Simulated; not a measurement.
# Ga4Sr, PBE: a self-consistent calculation at fixed positions

Program: an electronic-structure code (development build), plane waves with its own PAW datasets. The cell is a known structure type with other elements put in, then strained and with its atoms displaced. It was generated, and needn't be a real material.

## Input

Lengths are in Å, energies in eV and positions fractional. Keys for the starting density, mixing and convergence are left out.

```yaml
crystal:
  lattice:
    - [0.074989, 4.500618, -0.124947]
    - [4.634849, 0.074989, -0.011518]
    - [2.368571, 2.435904, -5.292523]
  atoms:
    - { symbol: Ga, position: [0.743908, 0.234191, 0.498799] }
    - { symbol: Ga, position: [0.251446, 0.746327, 0.490382] }
    - { symbol: Ga, position: [0.371741, 0.398979, 0.232691] }
    - { symbol: Ga, position: [0.632332, 0.614046, 0.767698] }
    - { symbol: Sr, position: [0.004286, 0.029714, 0.980964] }
kpoints:
  mp_grid: { grid: [5, 4, 4], shift: [0.0, 0.0, 0.5] }
magnetization:
  spin_polarized: false
scf:
  occupations: { method: fermi_dirac }
  lower_state_search: "off"
hamiltonian:
  pseudopotentials: { kind: paw }
  xc: pbe
basis:
  ecutwfc: 420
```

## Result

- Free energy: -18678.2858 eV per cell, -3735.6572 eV per atom (its zero depends on the PAW datasets)
- Energy extrapolated to zero smearing: -18678.2649 eV per cell
- Valence electrons: 62
- k-points at the start of the run: 40
- Spin: not polarised

Electrons near each atom are the smooth valence density's integral over a sphere (radii in Å: Ga 1.40, Sr 1.40). The spheres may overlap, only waves up to 11 Å⁻¹ are summed, and the values aren't ionic charges.

| Atom | Electrons |
|---|---|
| Ga 1 | 11.99 |
| Ga 2 | 11.99 |
| Ga 3 | 12.13 |
| Ga 4 | 12.11 |
| Sr 5 | 7.99 |

Long-wave Fourier components of the smooth valence density, as its integral over the cell times exp(-iG·r), in electrons:

| h k l | d, Å | Re | Im |
|---|---|---|---|
| 0 0 1 | 5.218 | -12.8 | 0.11 |
| 0 1 1 | 4.240 | -8.90 | 0.18 |
| 0 1 0 | 4.229 | -9.51 | -0.47 |
| 1 0 1 | 4.214 | -10.7 | 0.83 |
| 1 0 0 | 4.046 | -8.65 | 0.01 |
| 1 1 1 | 3.280 | 5.11 | -3.62 |
| 1 -1 0 | 3.174 | 4.58 | 2.18 |
| 1 1 2 | 2.833 | 24.2 | 2.49 |
| 1 0 2 | 2.828 | 13.6 | 0.81 |
| 0 1 2 | 2.787 | 14.8 | -0.29 |
| 0 1 -1 | 2.777 | 12.2 | -1.66 |
| 1 -1 1 | 2.757 | 25.6 | 1.03 |
| 1 1 0 | 2.724 | 22.3 | 0.37 |
| 1 0 -1 | 2.679 | 15.8 | -0.73 |

This state isn't known to be the ground state.
